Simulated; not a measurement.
# YO, PBE: a self-consistent calculation at fixed positions

Program: an electronic-structure code (development build), plane waves with its own PAW datasets. The cell is a known structure type with other elements put in, then strained and with its atoms displaced. It was generated, and needn't be a real material.

## Input

Lengths are in Å, energies in eV and positions fractional. Keys for the starting density, mixing and convergence are left out.

```yaml
crystal:
  lattice:
    - [0.022583, 2.432632, 2.404321]
    - [2.417571, -0.03487, 2.461775]
    - [2.36103, 2.433544, 0.021671]
  atoms:
    - { symbol: "Y", position: [0.01735, 0.942152, 0.019042] }
    - { symbol: O, position: [0.484226, 0.527298, 0.482588] }
kpoints:
  mp_grid: { grid: [6, 6, 6], shift: [0.5, 0.5, 0.0] }
magnetization:
  spin_polarized: false
scf:
  occupations: { method: fermi_dirac, width: 0.0819 }
  lower_state_search: "off"
hamiltonian:
  pseudopotentials: { kind: paw }
  xc: pbe
basis:
  ecutwfc: 420
```

## Result

- Free energy: -4418.9715 eV per cell, -2209.4857 eV per atom (its zero depends on the PAW datasets)
- Energy extrapolated to zero smearing: -4418.9601 eV per cell
- Valence electrons: 17
- k-points at the start of the run: 108
- Spin: not polarised

Electrons near each atom are the smooth valence density's integral over a sphere (radii in Å: Y 1.40, O 0.95). The spheres may overlap, only waves up to 11 Å⁻¹ are summed, and the values aren't ionic charges.

| Atom | Electrons |
|---|---|
| Y 1 | 9.17 |
| O 2 | 5.69 |

Long-wave Fourier components of the smooth valence density, as the integral over the cell of the density times exp(-iG·r), in electrons:

| h k l | d, Å | Re | Im |
|---|---|---|---|
| 0 1 0 | 2.848 | 0.40 | 2.54 |
| 1 1 1 | 2.794 | 0.56 | 0.50 |
| 0 0 1 | 2.759 | 0.55 | -1.05 |
| 1 0 0 | 2.758 | 0.55 | -0.95 |
| 1 0 1 | 2.450 | 7.73 | -0.12 |
| 1 1 0 | 2.421 | 7.63 | 0.72 |
| 0 1 1 | 2.377 | 7.48 | 0.70 |
| 0 1 -1 | 1.735 | 4.10 | 0.24 |
| 1 2 1 | 1.725 | 4.10 | 0.60 |
| 1 -1 0 | 1.718 | 4.01 | -0.23 |
| 2 1 1 | 1.710 | 4.24 | 0.37 |
| 1 1 2 | 1.694 | 4.13 | 0.36 |
| 1 0 -1 | 1.669 | 4.01 | 0.00 |
| 1 -1 1 | 1.488 | -0.60 | -1.31 |

This state isn't known to be the ground state.
